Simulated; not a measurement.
# Co2TaGa, PBE: a self-consistent calculation at fixed positions

Program: an electronic-structure code (development build), plane waves with its own PAW datasets. The cell is strained, with displaced atoms. It was generated, and needn't be a real material.

## Input

Lengths are in Å, energies in eV and positions fractional. Keys for the starting density, mixing and convergence are left out.

```yaml
crystal:
  lattice:
    - [0.011405, 3.047844, 2.930198]
    - [2.839994, 0.086023, 2.855581]
    - [3.032522, 3.165754, -0.106505]
  atoms:
    - { symbol: Co, position: [0.257453, 0.269976, 0.274445] }
    - { symbol: Co, position: [0.762211, 0.744235, 0.762] }
    - { symbol: Ta, position: [0.44515, 0.45502, 0.603622] }
    - { symbol: Ga, position: [0.012464, 0.961895, 0.027313] }
kpoints:
  mp_grid: { grid: [5, 5, 5], shift: [0.5, 0.0, 0.5] }
magnetization:
  spin_polarized: false
scf:
  occupations: { method: fermi_dirac }
  lower_state_search: "off"
hamiltonian:
  pseudopotentials: { kind: paw }
  xc: pbe
basis:
  ecutwfc: 420
```

## Result

- Free energy: -23967.9922 eV per cell, -5991.9981 eV per atom (its zero depends on the PAW datasets)
- Energy extrapolated to zero smearing: -23967.9236 eV per cell
- Valence electrons: 60
- k-points at the start of the run: 63
- Spin: not polarised

Electrons near each atom are the smooth valence density's integral over a sphere (radii in Å: Co 1.39, Ta 1.40, Ga 1.40). The spheres may overlap, only waves up to 11 Å⁻¹ are summed, and the values aren't ionic charges.

| Atom | Electrons |
|---|---|
| Co 1 | 17.08 |
| Co 2 | 17.18 |
| Ta 3 | 11.48 |
| Ga 4 | 12.52 |

Long-wave Fourier components of the smooth valence density, as the integral over the cell of the density times exp(-iG·r), in electrons:

| h k l | d, Å | Re | Im |
|---|---|---|---|
| 0 0 1 | 3.600 | 2.47 | 3.26 |
| 1 1 1 | 3.428 | 4.95 | -0.55 |
| 1 0 0 | 3.419 | 3.01 | -3.37 |
| 0 1 0 | 3.300 | 0.14 | 0.32 |
| 1 0 1 | 3.058 | -9.84 | 0.15 |
| 1 1 0 | 2.942 | -10.8 | 7.96 |
| 0 1 1 | 2.921 | -9.62 | 2.24 |
| 1 1 2 | 2.188 | 29.7 | -10.6 |
| 1 0 -1 | 2.139 | 29.6 | 4.99 |
| 0 1 -1 | 2.128 | 29.0 | 7.38 |
| 2 1 1 | 2.112 | 29.9 | -5.01 |
| 1 -1 0 | 2.045 | 29.6 | -2.30 |
| 1 2 1 | 2.012 | 28.3 | -2.52 |
| 1 0 2 | 1.881 | 5.36 | -0.58 |

This state isn't known to be the ground state. Spin polarisation was switched off, and a magnetic state may lie much lower.
